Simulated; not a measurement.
# In2Co3Se2, a composed functional: a self-consistent calculation at fixed positions

Program: an electronic-structure code (development build), plane waves with its own PAW datasets. The cell is a known structure type with other elements put in, then strained and with its atoms displaced. It was generated, and needn't be a real material.

## Input

Lengths are in Å, energies in eV and positions fractional. Keys for the starting density, mixing and convergence are left out.

```yaml
crystal:
  lattice:
    - [-0.036443, -3.044243, 4.348632]
    - [2.554506, -1.638595, -4.384355]
    - [2.91031, 1.688118, 4.372957]
  atoms:
    - { symbol: In, position: [0.972216, 0.990491, 0.041713] }
    - { symbol: Co, position: [0.019772, 0.471253, 0.477675] }
    - { symbol: Co, position: [0.517819, 0.04005, 0.47629] }
    - { symbol: Co, position: [0.97825, 0.941492, 0.506482] }
    - { symbol: Se, position: [0.721195, 0.265784, 0.819282] }
    - { symbol: Se, position: [0.263925, 0.696682, 0.159501] }
    - { symbol: In, position: [0.523059, 0.510748, 0.488159] }
kpoints:
  mp_grid: { grid: [4, 4, 4], shift: [0.0, 0.0, 0.0] }
magnetization:
  spin_polarized: false
scf:
  occupations: { method: fermi_dirac, width: 0.09 }
  lower_state_search: "off"
hamiltonian:
  pseudopotentials: { kind: paw }
  xc:
    exchange: { pbe: { weight: 1.0, kappa: 1.086, mu: 0.2679 } }
    correlation: { pbe: { weight: 1.0, beta: 0.084 } }
basis:
  ecutwfc: 420
```

## Result

- Free energy: -37694.2334 eV per cell, -5384.8905 eV per atom (its zero depends on the PAW datasets)
- Energy extrapolated to zero smearing: -37694.1638 eV per cell
- Valence electrons: 109
- k-points at the start of the run: 36
- Spin: not polarised

Electrons near each atom are the smooth valence density's integral over a sphere (radii in Å: In 1.40, Co 1.39, Se 1.40). The spheres may overlap, only waves up to 11 Å⁻¹ are summed, and the values aren't ionic charges.

| Atom | Electrons |
|---|---|
| In 1 | 11.55 |
| Co 2 | 17.38 |
| Co 3 | 17.37 |
| Co 4 | 17.35 |
| Se 5 | 15.54 |
| Se 6 | 15.67 |
| In 7 | 11.66 |

Long-wave Fourier components of the smooth valence density, as its integral over the cell times exp(-iG·r), in electrons:

| h k l | d, Å | Re | Im |
|---|---|---|---|
| 0 0 1 | 4.584 | -31.7 | -6.15 |
| 1 0 0 | 4.388 | 10.9 | 4.79 |
| 1 -1 1 | 4.368 | 10.3 | 4.35 |
| 0 1 0 | 4.346 | 7.82 | -0.47 |
| 0 1 -1 | 3.873 | -18.0 | 0.84 |
| 1 -1 0 | 3.830 | -18.8 | 1.04 |
| 1 0 1 | 3.779 | -18.9 | -5.09 |
| 1 0 -1 | 2.784 | 17.9 | -1.01 |
| 1 -1 2 | 2.754 | 18.1 | -9.82 |
| 0 1 1 | 2.728 | 16.8 | 2.59 |
| 1 -2 1 | 2.666 | 22.6 | 13.9 |
| 1 1 0 | 2.658 | 20.2 | 12.7 |
| 2 -1 1 | 2.654 | 21.2 | -3.82 |
| 0 1 -2 | 2.386 | -5.62 | 4.91 |

This state isn't known to be the ground state.
